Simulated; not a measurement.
# ZrSnH2, a composed functional: a self-consistent calculation at fixed positions

Program: an electronic-structure code (development build), plane waves with its own PAW datasets. The cell is a known structure type with other elements put in, then strained and with its atoms displaced. It was generated, and needn't be a real material.

## Input

Lengths are in Å, energies in eV and positions fractional. Keys for the starting density, mixing and convergence are left out.

```yaml
crystal:
  lattice:
    - [0.022526, 3.079086, 3.03024]
    - [3.008189, 0.018375, 3.034391]
    - [3.017798, 3.092846, 0.008765]
  atoms:
    - { symbol: Zr, position: [0.512745, 0.498004, 0.567724] }
    - { symbol: Sn, position: [0.982119, 0.042669, 0.010859] }
    - { symbol: H, position: [0.278069, 0.255646, 0.215867] }
    - { symbol: H, position: [0.70892, 0.728573, 0.818007] }
kpoints:
  mp_grid: { grid: [5, 5, 5], shift: [0.5, 0.0, 0.5] }
magnetization:
  spin_polarized: false
scf:
  occupations: { method: cold, width: 0.2709 }
  lower_state_search: "off"
hamiltonian:
  pseudopotentials: { kind: paw }
  xc: { exchange: r2scan, correlation: pbe }
basis:
  ecutwfc: 500
```

## Result

- Free energy: -10263.2742 eV per cell, -2565.8185 eV per atom (its zero depends on the PAW datasets)
- Energy extrapolated to zero smearing: -10263.2753 eV per cell
- Valence electrons: 28
- k-points at the start of the run: 63
- Spin: not polarised

Electrons near each atom are the smooth valence density's integral over a sphere (radii in Å: Zr 1.40, Sn 1.40, H 0.66). The spheres may overlap, only waves up to 11 Å⁻¹ are summed, and the values aren't ionic charges.

| Atom | Electrons |
|---|---|
| Zr 1 | 9.87 |
| Sn 2 | 12.42 |
| H 3 | 0.57 |
| H 4 | 0.55 |

Long-wave Fourier components of the smooth valence density, as its integral over the cell times exp(-iG·r), in electrons:

| h k l | d, Å | Re | Im |
|---|---|---|---|
| 1 1 1 | 3.524 | 2.99 | 1.27 |
| 0 0 1 | 3.510 | 3.46 | 2.22 |
| 0 1 0 | 3.495 | 1.94 | -2.58 |
| 1 0 0 | 3.489 | 2.05 | 1.59 |
| 1 0 1 | 3.077 | 12.2 | -2.54 |
| 1 1 0 | 3.028 | 12.7 | -1.76 |
| 0 1 1 | 3.002 | 11.7 | -4.99 |
| 1 1 2 | 2.160 | 8.52 | -4.57 |
| 2 1 1 | 2.160 | 9.70 | -2.57 |
| 0 1 -1 | 2.156 | 9.70 | 0.50 |
| 1 -1 0 | 2.137 | 9.76 | 1.78 |
| 1 2 1 | 2.136 | 9.10 | -4.28 |
| 1 0 -1 | 2.127 | 9.60 | 2.29 |
| 2 1 2 | 1.855 | 3.16 | 1.39 |

This state isn't known to be the ground state.
